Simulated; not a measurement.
# Pb3Ce, PBE: a self-consistent calculation at fixed positions

Program: an electronic-structure code (development build), plane waves with its own PAW datasets. The cell matches entry 1525520 of the Crystallography Open Database, at 1.007 times its volume per atom.

## Input

Lengths are in Å, energies in eV and positions fractional. Keys for the starting density, mixing and convergence are left out.

```yaml
crystal:
  lattice:
    - [4.885826, 0.0, 0.0]
    - [0.0, 4.885826, 0.0]
    - [0.0, 0.0, 4.885826]
  atoms:
    - { symbol: Pb, position: [0.0, 0.5, 0.5] }
    - { symbol: Pb, position: [0.5, 0.0, 0.5] }
    - { symbol: Pb, position: [0.5, 0.5, 0.0] }
    - { symbol: Ce, position: [0.0, 0.0, 0.0] }
kpoints:
  mp_grid: { grid: [4, 4, 4], shift: [0.0, 0.0, 0.0] }
magnetization:
  spin_polarized: false
scf:
  occupations: { method: fermi_dirac }
  lower_state_search: "off"
hamiltonian:
  pseudopotentials: { kind: paw }
  xc: pbe
basis:
  ecutwfc: 420
```

## Result

- Free energy: -42296.2859 eV per cell, -10574.0715 eV per atom (its zero depends on the PAW datasets)
- Energy extrapolated to zero smearing: -42296.1670 eV per cell
- Valence electrons: 54
- k-points at the start of the run: 10
- Spin: not polarised

Electrons near each atom are the smooth valence density's integral over a sphere (radii in Å: Pb 1.40, Ce 1.40). The spheres may overlap, only waves up to 11 Å⁻¹ are summed, and the values aren't ionic charges.

| Atom | Electrons |
|---|---|
| Pb 1 | 12.06 |
| Pb 2 | 12.06 |
| Pb 3 | 12.06 |
| Ce 4 | 9.32 |

Long-wave Fourier components of the smooth valence density, as its integral over the cell times exp(-iG·r), in electrons:

| h k l | d, Å | Re | Im |
|---|---|---|---|
| 0 0 1 | 4.886 | -2.70 | 0.00 |
| 0 1 0 | 4.886 | -2.70 | 0.00 |
| 1 0 0 | 4.886 | -2.70 | 0.00 |
| 0 1 1 | 3.455 | -2.99 | 0.00 |
| 0 1 -1 | 3.455 | -2.99 | 0.00 |
| 1 0 1 | 3.455 | -2.99 | 0.00 |
| 1 0 -1 | 3.455 | -2.99 | 0.00 |
| 1 1 0 | 3.455 | -2.99 | 0.00 |
| 1 -1 0 | 3.455 | -2.99 | 0.00 |
| 1 1 1 | 2.821 | 25.0 | 0.00 |
| 1 1 -1 | 2.821 | 25.0 | 0.00 |
| 1 -1 1 | 2.821 | 25.0 | 0.00 |
| 1 -1 -1 | 2.821 | 25.0 | 0.00 |
| 0 0 2 | 2.443 | 20.4 | 0.00 |

This state isn't known to be the ground state.
